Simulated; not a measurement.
# Rh3B2Cu, r2SCAN with spin-orbit coupling: a self-consistent calculation at fixed positions

Program: an electronic-structure code (development build), plane waves with its own PAW datasets. The cell is a known structure type with other elements put in, then strained and with its atoms displaced. It was generated, and needn't be a real material.

## Input

Lengths are in Å, energies in eV and positions fractional. Keys for the starting density, mixing and convergence are left out.

```yaml
crystal:
  lattice:
    - [5.026538, -0.010471, 0.009861]
    - [2.522342, -4.320692, 0.050193]
    - [0.039901, 0.030148, -2.92106]
  atoms:
    - { symbol: Rh, position: [0.522279, 0.486411, 0.587221] }
    - { symbol: Rh, position: [0.954576, 0.523118, 0.49534] }
    - { symbol: B, position: [0.32826, 0.284616, 0.011651] }
    - { symbol: B, position: [0.626155, 0.695362, 0.034303] }
    - { symbol: Cu, position: [0.015226, 0.01056, 0.966563] }
    - { symbol: Rh, position: [0.516453, 0.007056, 0.424914] }
kpoints:
  mp_grid: { grid: [4, 4, 6], shift: [0.0, 0.0, 0.0] }
magnetization:
  noncollinear: true
  spin_orbit: true
scf:
  occupations: { method: fermi_dirac }
hamiltonian:
  pseudopotentials: { kind: paw_fr }
  xc: r2scan
basis:
  ecutwfc: 500
```

## Result

- Free energy: -26164.3560 eV per cell, -4360.7260 eV per atom (its zero depends on the PAW datasets)
- Energy extrapolated to zero smearing: -26164.3111 eV per cell
- Valence electrons: 76
- k-points at the start of the run: 52
- Spin: spinor wavefunctions, with every site's spin moment under 0.01 μB

Electrons near each atom are the smooth valence density's integral over a sphere (radii in Å: Rh 1.40, B 1.15, Cu 1.40). The spheres may overlap, only waves up to 11 Å⁻¹ are summed, and the values aren't ionic charges.

| Atom | Electrons |
|---|---|
| Rh 1 | 17.17 |
| Rh 2 | 17.21 |
| B 3 | 3.80 |
| B 4 | 4.22 |
| Cu 5 | 18.38 |
| Rh 6 | 17.67 |

Long-wave Fourier components of the smooth valence density, as its integral over the cell times exp(-iG·r), in electrons:

| h k l | d, Å | Re | Im |
|---|---|---|---|
| 1 1 0 | 4.352 | 0.71 | -3.86 |
| 1 0 0 | 4.335 | 0.29 | 5.14 |
| 0 1 0 | 4.315 | 2.11 | -0.94 |
| 0 0 1 | 2.921 | -12.0 | 2.95 |
| 2 1 0 | 2.513 | 6.44 | -6.92 |
| 1 2 0 | 2.501 | 5.82 | -1.07 |
| 1 -1 0 | 2.492 | 6.67 | -5.50 |
| 1 0 1 | 2.446 | 18.6 | -3.55 |
| 0 1 -1 | 2.442 | 20.0 | 4.36 |
| 1 1 -1 | 2.425 | 19.2 | -13.4 |
| 1 1 1 | 2.425 | 21.4 | 9.85 |
| 1 0 -1 | 2.399 | 17.9 | -7.70 |
| 0 1 1 | 2.396 | 20.8 | -6.51 |
| 2 2 0 | 2.176 | 33.2 | -4.95 |

This state isn't known to be the ground state.
